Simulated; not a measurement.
# Tl2F6NC, HSE06: a self-consistent calculation at fixed positions

Program: an electronic-structure code (development build), plane waves with its own PAW datasets. The cell is a known structure type with other elements put in, then strained and with its atoms displaced. It was generated, and needn't be a real material.

## Input

Lengths are in Å, energies in eV and positions fractional. Keys for the starting density, mixing and convergence are left out.

```yaml
crystal:
  lattice:
    - [-0.06462, 4.177555, 4.203275]
    - [4.215589, -0.040285, 4.17894]
    - [4.077857, 4.015488, 0.097447]
  atoms:
    - { symbol: Tl, position: [0.254617, 0.249776, 0.248863] }
    - { symbol: Tl, position: [0.736642, 0.754747, 0.756404] }
    - { symbol: F, position: [0.759114, 0.241825, 0.229584] }
    - { symbol: F, position: [0.232875, 0.756991, 0.246878] }
    - { symbol: F, position: [0.237333, 0.772749, 0.750334] }
    - { symbol: F, position: [0.776611, 0.230567, 0.762932] }
    - { symbol: F, position: [0.237242, 0.222782, 0.781368] }
    - { symbol: F, position: [0.768024, 0.778271, 0.226068] }
    - { symbol: "N", position: [0.502814, 0.488157, 0.495383] }
    - { symbol: C, position: [0.011253, 0.999344, 0.987623] }
kpoints:
  mp_grid: { grid: [2, 2, 3], shift: [0, 0, 0] }
magnetization:
  spin_polarized: false
scf:
  occupations: { method: fermi_dirac }
hamiltonian:
  pseudopotentials: { kind: paw }
  xc: hse06
basis:
  ecutwfc: 420
```

## Result

The hybrid ran on the mesh above. Its free energy and density were then corrected to a 4×4×4 mesh, by adding the change that a PBE run showed between the two meshes.

- Free energy: -28360.3379 eV per cell, -2836.0338 eV per atom (its zero depends on the PAW datasets)
- Valence electrons: 77
- k-points at the start of the run: 8
- Spin: not polarised

Electrons near each atom are the smooth valence density's integral over a sphere (radii in Å: Tl 1.40, F 0.96, N 1.02, C 1.06). The spheres may overlap, only waves up to 11 Å⁻¹ are summed, and the values aren't ionic charges.

| Atom | Electrons |
|---|---|
| Tl 1 | 11.11 |
| Tl 2 | 11.11 |
| F 3 | 6.58 |
| F 4 | 6.58 |
| F 5 | 6.60 |
| F 6 | 6.60 |
| F 7 | 6.59 |
| F 8 | 6.59 |
| N 9 | 3.87 |
| C 10 | 2.83 |

Long-wave Fourier components of the smooth valence density, as its integral over the cell times exp(-iG·r), in electrons:

| h k l | d, Å | Re | Im |
|---|---|---|---|
| 1 0 0 | 4.883 | 1.61 | -0.19 |
| 0 1 0 | 4.843 | 3.69 | -0.28 |
| 1 1 1 | 4.782 | 2.96 | -0.33 |
| 0 0 1 | 4.634 | 2.95 | 0.04 |
| 0 1 1 | 4.175 | 0.67 | 0.71 |
| 1 1 0 | 4.141 | 0.91 | -0.27 |
| 1 0 1 | 4.112 | 0.77 | 1.01 |
| 1 -1 0 | 3.004 | 8.22 | 0.13 |
| 1 2 1 | 2.968 | 8.19 | 1.10 |
| 2 1 1 | 2.962 | 8.11 | 2.00 |
| 1 0 -1 | 2.913 | 7.75 | 0.69 |
| 0 1 -1 | 2.874 | 7.88 | -2.05 |
| 1 1 2 | 2.860 | 7.47 | -0.91 |
| 0 2 1 | 2.553 | -1.38 | -0.24 |

This state isn't known to be the ground state.
